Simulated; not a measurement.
# Ba2CoO6W, r2SCAN +U: a self-consistent calculation at fixed positions

Program: an electronic-structure code (development build), plane waves with its own PAW datasets. The cell is strained, with displaced atoms. It was generated, and needn't be a real material.

## Input

Lengths are in Å, energies in eV and positions fractional. Keys for the starting density, mixing and convergence are left out.

```yaml
crystal:
  lattice:
    - [-0.037203, 4.095752, 4.02377]
    - [4.182137, 0.017738, 3.968829]
    - [4.158701, 4.017374, 0.041174]
  atoms:
    - { symbol: Ba, position: [0.238731, 0.245191, 0.249906] }
    - { symbol: Ba, position: [0.747299, 0.771581, 0.726308] }
    - { symbol: Co, position: [0.994662, 0.001942, 0.005559], spin: 3.0 }
    - { symbol: O, position: [0.743018, 0.275014, 0.265619] }
    - { symbol: O, position: [0.276621, 0.738816, 0.26244] }
    - { symbol: O, position: [0.263258, 0.733638, 0.743365] }
    - { symbol: O, position: [0.750468, 0.249123, 0.729429] }
    - { symbol: O, position: [0.270694, 0.274739, 0.735677] }
    - { symbol: O, position: [0.737887, 0.73631, 0.267956] }
    - { symbol: W, position: [0.517243, 0.496304, 0.494433], spin: 1.0 }
kpoints:
  mp_grid: { grid: [4, 4, 4], shift: [0.0, 0.5, 0.5] }
magnetization:
  spin_polarized: true
scf:
  occupations: { method: fermi_dirac }
hamiltonian:
  pseudopotentials: { kind: paw }
  xc: r2scan
  hubbard:
    projectors: atomic
    sites:
      - { species: Co, l: d, u_eff: 6.87 }
      - { species: W, l: d, u_eff: 2.44 }
    double_counting: amf
basis:
  ecutwfc: 500
```

## Result

- Free energy: -30883.6999 eV per cell, -3088.3700 eV per atom (its zero depends on the PAW datasets)
- Energy extrapolated to zero smearing: -30883.6999 eV per cell
- Valence electrons: 87
- k-points at the start of the run: 32
- Spin: collinear
- Total spin moment of the cell: about 1.0 μB

Electrons near each atom are the smooth valence density's integral over a sphere (radii in Å: Ba 1.40, Co 1.39, O 0.95, W 1.40). The spheres may overlap, only waves up to 11 Å⁻¹ are summed, and the values aren't ionic charges. The spin moments are the program's own, from other spheres that don't overlap.

| Atom | Electrons | Spin moment, μB |
|---|---|---|
| Ba 1 | 7.39 | 0.00 |
| Ba 2 | 7.40 | 0.00 |
| Co 3 | 16.09 | 0.89 |
| O 4 | 5.81 | 0.01 |
| O 5 | 5.79 | 0.01 |
| O 6 | 5.73 | 0.01 |
| O 7 | 5.81 | 0.01 |
| O 8 | 5.81 | 0.01 |
| O 9 | 5.85 | 0.01 |
| W 10 | 13.76 | 0.01 |

Long-wave Fourier components of the smooth valence density, as its integral over the cell times exp(-iG·r), in electrons:

| h k l | d, Å | Re | Im |
|---|---|---|---|
| 1 0 0 | 4.763 | 2.05 | 1.63 |
| 1 1 1 | 4.708 | -0.52 | 0.55 |
| 0 1 0 | 4.676 | 2.34 | -0.35 |
| 0 0 1 | 4.641 | 0.53 | -0.86 |
| 0 1 1 | 4.189 | 23.2 | 0.41 |
| 1 0 1 | 4.046 | 23.3 | -2.25 |
| 1 1 0 | 3.975 | 23.3 | -0.74 |
| 1 -1 0 | 2.932 | 16.9 | 1.38 |
| 1 1 2 | 2.889 | 16.8 | 0.32 |
| 1 0 -1 | 2.888 | 16.5 | -1.27 |
| 1 2 1 | 2.879 | 16.9 | 1.55 |
| 2 1 1 | 2.870 | 16.7 | 0.81 |
| 0 1 -1 | 2.802 | 15.9 | -0.46 |
| 1 -1 -1 | 2.524 | 6.85 | 1.98 |

This state isn't known to be the ground state.
